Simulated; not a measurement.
# Hf4Co8Sn4, PBE: a self-consistent calculation at fixed positions

Program: an electronic-structure code (development build), plane waves with its own PAW datasets. The cell is disordered. It was generated, and needn't be a real material.

## Input

Lengths are in Å, energies in eV and positions fractional. Keys for the starting density, mixing and convergence are left out.

```yaml
crystal:
  lattice:
    - [6.092646, 0.735295, -0.084732]
    - [-0.297186, 6.619228, 0.85126]
    - [-0.054156, 0.711099, 6.304819]
  atoms:
    - { symbol: Hf, position: [0.592195, 0.283353, 0.851806] }
    - { symbol: Hf, position: [0.353073, 0.831398, 0.233786] }
    - { symbol: Hf, position: [0.950226, 0.782712, 0.436022] }
    - { symbol: Hf, position: [0.609944, 0.110777, 0.358087] }
    - { symbol: Co, position: [0.526005, 0.484449, 0.246743] }
    - { symbol: Co, position: [0.781571, 0.6247, 0.803601] }
    - { symbol: Co, position: [0.823232, 0.410289, 0.4911] }
    - { symbol: Co, position: [0.886539, 0.373917, 0.115689] }
    - { symbol: Co, position: [0.154556, 0.487633, 0.311012] }
    - { symbol: Co, position: [0.732079, 0.904423, 0.076544] }
    - { symbol: Co, position: [0.072086, 0.054622, 0.971573] }
    - { symbol: Co, position: [0.171044, 0.378348, 0.800599] }
    - { symbol: Sn, position: [0.827169, 0.986664, 0.720224] }
    - { symbol: Sn, position: [0.401272, 0.862292, 0.692386] }
    - { symbol: Sn, position: [0.132008, 0.681602, 0.942865] }
    - { symbol: Sn, position: [0.137271, 0.159107, 0.542955] }
kpoints:
  mp_grid: { grid: [3, 3, 3], shift: [0.5, 0.5, 0.5] }
magnetization:
  spin_polarized: false
scf:
  occupations: { method: fermi_dirac }
  lower_state_search: "off"
hamiltonian:
  pseudopotentials: { kind: paw }
  xc: pbe
basis:
  ecutwfc: 420
```

## Result

- Free energy: -127979.0726 eV per cell, -7998.6920 eV per atom (its zero depends on the PAW datasets)
- Energy extrapolated to zero smearing: -127978.7500 eV per cell
- Valence electrons: 296
- k-points at the start of the run: 14
- Spin: not polarised

Electrons near each atom are the smooth valence density's integral over a sphere (radii in Å: Hf 1.40, Co 1.39, Sn 1.40). The spheres may overlap, only waves up to 11 Å⁻¹ are summed, and the values aren't ionic charges.

| Atom | Electrons |
|---|---|
| Hf 1 | 24.10 |
| Hf 2 | 24.40 |
| Hf 3 | 24.40 |
| Hf 4 | 24.43 |
| Co 5 | 16.87 |
| Co 6 | 17.12 |
| Co 7 | 17.02 |
| Co 8 | 16.87 |
| Co 9 | 17.25 |
| Co 10 | 17.13 |
| Co 11 | 17.09 |
| Co 12 | 16.81 |
| Sn 13 | 13.37 |
| Sn 14 | 12.75 |
| Sn 15 | 12.95 |
| Sn 16 | 12.94 |

Long-wave Fourier components of the smooth valence density, as the integral over the cell of the density times exp(-iG·r), in electrons:

| h k l | d, Å | Re | Im |
|---|---|---|---|
| 0 1 0 | 6.469 | 0.25 | -2.09 |
| 0 0 1 | 6.160 | 3.40 | -17.6 |
| 1 0 0 | 6.119 | 17.7 | 26.2 |
| 0 1 1 | 5.114 | 15.6 | -1.85 |
| 1 1 0 | 4.627 | 2.26 | 14.8 |
| 1 0 -1 | 4.401 | 1.92 | -18.5 |
| 1 0 1 | 4.284 | -11.5 | 13.4 |
| 1 -1 0 | 4.284 | -29.9 | -9.72 |
| 0 1 -1 | 4.008 | -19.0 | -4.46 |
| 1 1 1 | 4.001 | 17.0 | -19.8 |
| 1 -1 -1 | 3.852 | -4.24 | -22.4 |
| 1 1 -1 | 3.458 | 11.1 | 4.95 |
| 1 -1 1 | 3.257 | 22.1 | 43.4 |
| 0 2 0 | 3.235 | 5.10 | 41.2 |

This state isn't known to be the ground state. Spin polarisation was switched off, and a magnetic state may lie much lower.
